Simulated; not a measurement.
# Co4Fe4, PBE: a self-consistent calculation at fixed positions

Program: an electronic-structure code (development build), plane waves with its own PAW datasets. The cell is strained, with displaced atoms. It was generated, and needn't be a real material.

## Input

Lengths are in Å, energies in eV and positions fractional. Keys for the starting density, mixing and convergence are left out.

```yaml
crystal:
  lattice:
    - [5.665223, 2.802273, -0.03207]
    - [0.018914, 5.566716, -0.083383]
    - [0.004811, -0.041691, 2.699127]
  atoms:
    - { symbol: Co, position: [0.985335, 0.96228, 0.032578] }
    - { symbol: Co, position: [0.009541, 0.467076, 0.033733] }
    - { symbol: Co, position: [0.483322, 0.260816, 0.989861] }
    - { symbol: Co, position: [0.481029, 0.805341, 0.00419] }
    - { symbol: Fe, position: [0.249015, 0.132912, 0.542642] }
    - { symbol: Fe, position: [0.268233, 0.615436, 0.622535] }
    - { symbol: Fe, position: [0.745862, 0.42425, 0.473634] }
    - { symbol: Fe, position: [0.73491, 0.875425, 0.504282] }
kpoints:
  mp_grid: { grid: [3, 4, 7], shift: [0.0, 0.0, 0.5] }
magnetization:
  spin_polarized: false
scf:
  occupations: { method: fermi_dirac }
  lower_state_search: "off"
hamiltonian:
  pseudopotentials: { kind: paw }
  xc: pbe
basis:
  ecutwfc: 420
```

## Result

- Free energy: -38422.0014 eV per cell, -4802.7502 eV per atom (its zero depends on the PAW datasets)
- Energy extrapolated to zero smearing: -38421.6048 eV per cell
- Valence electrons: 132
- k-points at the start of the run: 43
- Spin: not polarised

Electrons near each atom are the smooth valence density's integral over a sphere (radii in Å: Co 1.39, Fe 1.40). The spheres may overlap, only waves up to 11 Å⁻¹ are summed, and the values aren't ionic charges.

| Atom | Electrons |
|---|---|
| Co 1 | 17.02 |
| Co 2 | 17.37 |
| Co 3 | 17.34 |
| Co 4 | 17.51 |
| Fe 5 | 16.53 |
| Fe 6 | 16.35 |
| Fe 7 | 16.10 |
| Fe 8 | 16.34 |

Long-wave Fourier components of the smooth valence density, as its integral over the cell times exp(-iG·r), in electrons:

| h k l | d, Å | Re | Im |
|---|---|---|---|
| 1 0 0 | 5.656 | -3.20 | -2.93 |
| 1 1 0 | 5.007 | -8.58 | -0.40 |
| 0 1 0 | 4.980 | 0.41 | 1.95 |
| 2 1 0 | 3.131 | 4.49 | -0.56 |
| 1 -1 0 | 3.112 | 1.11 | 0.64 |
| 2 0 0 | 2.828 | 4.24 | 5.95 |
| 1 2 0 | 2.782 | 2.01 | 9.86 |
| 0 0 1 | 2.698 | 7.71 | 4.39 |
| 2 2 0 | 2.503 | -3.29 | 16.1 |
| 0 2 0 | 2.490 | 6.65 | 16.7 |
| 1 0 1 | 2.439 | 12.6 | -10.9 |
| 1 0 -1 | 2.432 | -9.43 | 0.61 |
| 0 1 -1 | 2.401 | 6.02 | 1.37 |
| 1 1 -1 | 2.401 | 6.33 | 3.68 |

This state isn't known to be the ground state.
